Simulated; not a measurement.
# NaCl, a composed functional: a self-consistent calculation at fixed positions

Program: an electronic-structure code (development build), plane waves with its own PAW datasets. The cell is a known structure type with other elements put in, at an estimated volume. It was generated, and needn't be a real material.

## Input

Lengths are in Å, energies in eV and positions fractional. Keys for the starting density, mixing and convergence are left out.

```yaml
crystal:
  lattice:
    - [4.378753, 0.0, 0.0]
    - [0.0, 4.378753, 0.0]
    - [0.0, 0.0, 4.378753]
  atoms:
    - { symbol: Na, position: [0.0, 0.0, 0.0] }
    - { symbol: Cl, position: [0.5, 0.5, 0.5] }
kpoints:
  mp_grid: { grid: [4, 4, 4], shift: [0.5, 0.5, 0.5] }
magnetization:
  spin_polarized: false
scf:
  occupations: { method: methfessel_paxton, width: 0.0364 }
  lower_state_search: "off"
hamiltonian:
  pseudopotentials: { kind: paw }
  xc: { exchange: pbe, correlation: vwn5 }
basis:
  ecutwfc: 420
```

## Result

- Free energy: -2598.8602 eV per cell, -1299.4301 eV per atom (its zero depends on the PAW datasets)
- Energy extrapolated to zero smearing: -2598.8602 eV per cell
- Valence electrons: 16
- k-points at the start of the run: 4
- Spin: not polarised

Electrons near each atom are the smooth valence density's integral over a sphere (radii in Å: Na 1.40, Cl 1.28). The spheres may overlap, only waves up to 11 Å⁻¹ are summed, and the values aren't ionic charges.

| Atom | Electrons |
|---|---|
| Na 1 | 8.01 |
| Cl 2 | 6.15 |

Long-wave Fourier components of the smooth valence density, as its integral over the cell times exp(-iG·r), in electrons:

| h k l | d, Å | Re | Im |
|---|---|---|---|
| 0 0 1 | 4.379 | 2.08 | 0.00 |
| 0 1 0 | 4.379 | 2.08 | 0.00 |
| 1 0 0 | 4.379 | 2.08 | 0.00 |
| 0 1 1 | 3.096 | 10.4 | 0.00 |
| 0 1 -1 | 3.096 | 10.4 | 0.00 |
| 1 0 1 | 3.096 | 10.4 | 0.00 |
| 1 0 -1 | 3.096 | 10.4 | 0.00 |
| 1 1 0 | 3.096 | 10.4 | 0.00 |
| 1 -1 0 | 3.096 | 10.4 | 0.00 |
| 1 1 1 | 2.528 | 3.64 | 0.00 |
| 1 1 -1 | 2.528 | 3.64 | 0.00 |
| 1 -1 1 | 2.528 | 3.64 | 0.00 |
| 1 -1 -1 | 2.528 | 3.64 | 0.00 |
| 0 0 2 | 2.189 | 7.50 | 0.00 |

This state isn't known to be the ground state.
